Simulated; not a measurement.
# W2P4, r2SCAN +U: a self-consistent calculation at fixed positions

Program: an electronic-structure code (development build), plane waves with its own PAW datasets. The cell is a crystal's, with a point defect. It was generated, and needn't be a real material.

## Input

Lengths are in Å, energies in eV and positions fractional. Keys for the starting density, mixing and convergence are left out.

```yaml
crystal:
  lattice:
    - [3.144392, -0.003618, -0.025016]
    - [1.578574, -5.41032, 0.037262]
    - [0.039309, 0.044358, -4.781979]
  atoms:
    - { symbol: W, position: [0.423064, 0.156416, 0.854419] }
    - { symbol: P, position: [0.560308, 0.880844, 0.373726] }
    - { symbol: P, position: [0.395771, 0.390749, 0.267064] }
    - { symbol: P, position: [0.769478, 0.596379, 0.65721] }
    - { symbol: W, position: [0.115591, 0.815864, 0.968092] }
    - { symbol: P, position: [0.90997, 0.150222, 0.463203] }
kpoints:
  mp_grid: { grid: [6, 4, 4], shift: [0.5, 0.0, 0.0] }
magnetization:
  spin_polarized: false
scf:
  occupations: { method: gaussian, width: 0.0123 }
  lower_state_search: "off"
hamiltonian:
  pseudopotentials: { kind: paw }
  xc: r2scan
  hubbard:
    projectors: all-electron-ortho-atomic
    sites: [{ species: W, l: d, u: 4.43, j: 0.53 }]
basis:
  ecutwfc: 500
```

## Result

- Free energy: -23816.9923 eV per cell, -3969.4987 eV per atom (its zero depends on the PAW datasets)
- Energy extrapolated to zero smearing: -23816.9923 eV per cell
- Valence electrons: 48
- k-points at the start of the run: 48
- Spin: not polarised

Electrons near each atom are the smooth valence density's integral over a sphere (radii in Å: W 1.40, P 1.39). The spheres may overlap, only waves up to 11 Å⁻¹ are summed, and the values aren't ionic charges.

| Atom | Electrons |
|---|---|
| W 1 | 13.00 |
| P 2 | 5.55 |
| P 3 | 5.17 |
| P 4 | 5.17 |
| W 5 | 12.97 |
| P 6 | 5.76 |

Eigenvalues of the Hubbard occupation matrices (for one spin):

- W 1 5d: 0.40 0.47 0.54 0.55 0.64
- W 5 5d: 0.38 0.45 0.51 0.60 0.67

Long-wave Fourier components of the smooth valence density, as its integral over the cell times exp(-iG·r), in electrons:

| h k l | d, Å | Re | Im |
|---|---|---|---|
| 0 1 0 | 5.408 | 9.80 | 0.26 |
| 0 0 1 | 4.781 | 9.27 | 6.95 |
| 0 1 -1 | 3.615 | 3.07 | 0.31 |
| 0 1 1 | 3.549 | 7.32 | 6.75 |
| 1 1 0 | 3.021 | -0.53 | 5.79 |
| 1 0 0 | 3.017 | -2.42 | -5.98 |
| 0 2 0 | 2.704 | -6.54 | -1.18 |
| 1 0 1 | 2.576 | 2.76 | -8.93 |
| 1 1 1 | 2.566 | 0.99 | 1.81 |
| 1 1 -1 | 2.542 | 3.52 | 8.62 |
| 1 0 -1 | 2.528 | -0.77 | -5.26 |
| 0 0 2 | 2.390 | 3.19 | 8.11 |
| 1 2 0 | 2.373 | 0.56 | 8.38 |
| 0 2 -1 | 2.373 | -9.92 | 3.61 |

This state isn't known to be the ground state.
